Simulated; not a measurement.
# Tm2SO2, r2SCAN: a self-consistent calculation at fixed positions

Program: an electronic-structure code (development build), plane waves with its own PAW datasets. The cell is strained, with displaced atoms. It was generated, and needn't be a real material.

## Input

Lengths are in Å, energies in eV and positions fractional. Keys for the starting density, mixing and convergence are left out.

```yaml
crystal:
  lattice:
    - [3.637223, -0.00035, 0.014657]
    - [-1.818915, 3.385333, 0.100618]
    - [0.025575, 0.21749, 6.614786]
  atoms:
    - { symbol: Tm, position: [0.308658, 0.621709, 0.297361] }
    - { symbol: Tm, position: [0.634581, 0.314671, 0.713375] }
    - { symbol: S, position: [0.067629, 0.069235, 0.98876] }
    - { symbol: O, position: [0.398925, 0.722743, 0.62026] }
    - { symbol: O, position: [0.614219, 0.279805, 0.364552] }
kpoints:
  mp_grid: { grid: [6, 5, 3], shift: [0.5, 0.5, 0.0] }
magnetization:
  spin_polarized: false
scf:
  occupations: { method: fermi_dirac }
  lower_state_search: standard
hamiltonian:
  pseudopotentials: { kind: paw }
  xc: r2scan
basis:
  ecutwfc: 500
```

## Result

- Free energy: -27895.9025 eV per cell, -5579.1805 eV per atom (its zero depends on the PAW datasets)
- Energy extrapolated to zero smearing: -27895.6014 eV per cell
- Valence electrons: 64
- k-points at the start of the run: 45
- Spin: not polarised

Electrons near each atom are the smooth valence density's integral over a sphere (radii in Å: Tm 1.40, S 1.32, O 0.95). The spheres may overlap, only waves up to 11 Å⁻¹ are summed, and the values aren't ionic charges.

| Atom | Electrons |
|---|---|
| Tm 1 | 20.98 |
| Tm 2 | 21.00 |
| S 3 | 5.41 |
| O 4 | 5.77 |
| O 5 | 5.76 |

Long-wave Fourier components of the smooth valence density, as its integral over the cell times exp(-iG·r), in electrons:

| h k l | d, Å | Re | Im |
|---|---|---|---|
| 0 0 1 | 6.604 | -13.6 | 0.36 |
| 0 1 0 | 3.380 | -17.6 | -5.15 |
| 0 0 2 | 3.302 | -25.8 | 2.36 |
| 1 -1 0 | 3.204 | -14.8 | 0.45 |
| 1 0 0 | 3.202 | -21.4 | -3.93 |
| 0 1 1 | 3.091 | 26.9 | 3.74 |
| 0 1 -1 | 2.933 | -9.65 | -6.35 |
| 1 0 1 | 2.925 | -9.73 | -3.95 |
| 1 -1 -1 | 2.910 | -12.8 | -1.17 |
| 1 -1 1 | 2.856 | 29.9 | -1.48 |
| 1 0 -1 | 2.840 | 31.5 | 4.89 |
| 0 1 2 | 2.442 | 11.4 | 0.50 |
| 1 0 2 | 2.343 | 20.3 | 1.91 |
| 1 -1 -2 | 2.327 | 16.6 | 1.58 |

This state isn't known to be the ground state.
